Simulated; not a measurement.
# La2Au2Ge2, PBE0: a self-consistent calculation at fixed positions

Program: an electronic-structure code (development build), plane waves with its own PAW datasets. The cell is strained, with displaced atoms. It was generated, and needn't be a real material.

## Input

Lengths are in Å, energies in eV and positions fractional. Keys for the starting density, mixing and convergence are left out.

```yaml
crystal:
  lattice:
    - [4.40751, -0.004335, 0.001674]
    - [-2.207509, 3.803806, 0.004912]
    - [0.003061, 0.01214, 8.06091]
  atoms:
    - { symbol: La, position: [0.026668, 0.006168, 0.027292] }
    - { symbol: La, position: [0.039335, 0.043403, 0.527368] }
    - { symbol: Au, position: [0.34991, 0.658248, 0.246287] }
    - { symbol: Au, position: [0.648376, 0.253174, 0.757043] }
    - { symbol: Ge, position: [0.324531, 0.639199, 0.809206] }
    - { symbol: Ge, position: [0.59979, 0.308207, 0.267248] }
kpoints:
  mp_grid: { grid: [3, 3, 1], shift: [0, 0, 0] }
magnetization:
  spin_polarized: false
scf:
  occupations: { method: fermi_dirac }
hamiltonian:
  pseudopotentials: { kind: paw }
  xc: pbe0
basis:
  ecutwfc: 420
```

## Result

The hybrid ran on the mesh above. Its free energy and density were then corrected to a 5×5×3 mesh, by adding the change that a PBE run showed between the two meshes.

- Free energy: -47401.7894 eV per cell, -7900.2982 eV per atom (its zero depends on the PAW datasets)
- Valence electrons: 88
- k-points at the start of the run: 5
- Spin: not polarised

Electrons near each atom are the smooth valence density's integral over a sphere (radii in Å: La 1.40, Au 1.40, Ge 1.40). The spheres may overlap, only waves up to 11 Å⁻¹ are summed, and the values aren't ionic charges.

| Atom | Electrons |
|---|---|
| La 1 | 8.23 |
| La 2 | 8.14 |
| Au 3 | 18.13 |
| Au 4 | 18.09 |
| Ge 5 | 13.21 |
| Ge 6 | 13.32 |

Long-wave Fourier components of the smooth valence density, as the integral over the cell of the density times exp(-iG·r), in electrons:

| h k l | d, Å | Re | Im |
|---|---|---|---|
| 0 0 1 | 8.061 | 4.60 | -0.84 |
| 0 0 2 | 4.030 | -36.6 | 6.57 |
| 1 -1 0 | 3.816 | -12.1 | 3.38 |
| 1 0 0 | 3.810 | -19.5 | -5.77 |
| 0 1 0 | 3.802 | -7.91 | -5.88 |
| 1 -1 -1 | 3.450 | -2.81 | 10.6 |
| 1 -1 1 | 3.448 | -0.75 | -2.97 |
| 1 0 1 | 3.447 | -7.40 | 0.39 |
| 0 1 1 | 3.442 | 4.98 | 9.15 |
| 1 0 -1 | 3.442 | 5.00 | -7.43 |
| 0 1 -1 | 3.434 | -9.02 | 0.48 |
| 1 -1 -2 | 2.772 | 26.7 | 4.45 |
| 1 0 2 | 2.772 | 32.2 | -7.38 |
| 1 -1 2 | 2.770 | 20.9 | -7.24 |

This state isn't known to be the ground state.
